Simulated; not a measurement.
# EuZn4P3, r2SCAN: a self-consistent calculation at fixed positions

Program: an electronic-structure code (development build), plane waves with its own PAW datasets. The cell is a known structure type with other elements put in, at an estimated volume. It was generated, and needn't be a real material.

## Input

Lengths are in Å, energies in eV and positions fractional. Keys for the starting density, mixing and convergence are left out.

```yaml
crystal:
  lattice:
    - [3.920231, 0.0, 0.0]
    - [0.0, 3.920231, 0.0]
    - [0.0, 0.0, 9.724044]
  atoms:
    - { symbol: Eu, position: [0.0, 0.0, 0.5] }
    - { symbol: Zn, position: [0.0, 0.5, 0.15773] }
    - { symbol: Zn, position: [0.5, 0.0, 0.15773] }
    - { symbol: Zn, position: [0.0, 0.5, 0.84227] }
    - { symbol: Zn, position: [0.5, 0.0, 0.84227] }
    - { symbol: P, position: [0.5, 0.5, 0.28642] }
    - { symbol: P, position: [0.5, 0.5, 0.71358] }
    - { symbol: P, position: [0.0, 0.0, 0.0] }
kpoints:
  mp_grid: { grid: [5, 5, 2], shift: [0.5, 0.5, 0.5] }
magnetization:
  spin_polarized: false
scf:
  occupations: { method: fermi_dirac }
  lower_state_search: standard
hamiltonian:
  pseudopotentials: { kind: paw }
  xc: r2scan
basis:
  ecutwfc: 500
```

## Result

- Free energy: -24355.2634 eV per cell, -3044.4079 eV per atom (its zero depends on the PAW datasets)
- Energy extrapolated to zero smearing: -24355.1461 eV per cell
- Valence electrons: 80
- k-points at the start of the run: 25 (the crystal's symmetry wasn't imposed)
- Spin: not polarised

Electrons near each atom are the smooth valence density's integral over a sphere (radii in Å: Eu 1.40, Zn 1.40, P 1.39). The spheres may overlap, only waves up to 11 Å⁻¹ are summed, and the values aren't ionic charges.

| Atom | Electrons |
|---|---|
| Eu 1 | 14.74 |
| Zn 2 | 11.57 |
| Zn 3 | 11.57 |
| Zn 4 | 11.57 |
| Zn 5 | 11.57 |
| P 6 | 4.74 |
| P 7 | 4.74 |
| P 8 | 4.84 |

Long-wave Fourier components of the smooth valence density, as its integral over the cell times exp(-iG·r), in electrons:

| h k l | d, Å | Re | Im |
|---|---|---|---|
| 0 0 1 | 9.724 | 11.8 | 0.00 |
| 0 0 2 | 4.862 | -6.02 | 0.00 |
| 0 1 0 | 3.920 | 8.81 | 0.00 |
| 1 0 0 | 3.920 | 8.81 | 0.00 |
| 0 1 1 | 3.636 | -7.43 | 0.00 |
| 0 1 -1 | 3.636 | -7.43 | 0.00 |
| 1 0 1 | 3.636 | -7.43 | 0.00 |
| 1 0 -1 | 3.636 | -7.43 | 0.00 |
| 0 0 3 | 3.241 | -40.2 | 0.00 |
| 0 1 2 | 3.052 | 15.1 | 0.00 |
| 0 1 -2 | 3.052 | 15.1 | 0.00 |
| 1 0 2 | 3.052 | 15.1 | 0.00 |
| 1 0 -2 | 3.052 | 15.1 | 0.00 |
| 1 1 0 | 2.772 | -18.8 | 0.00 |

This state isn't known to be the ground state.
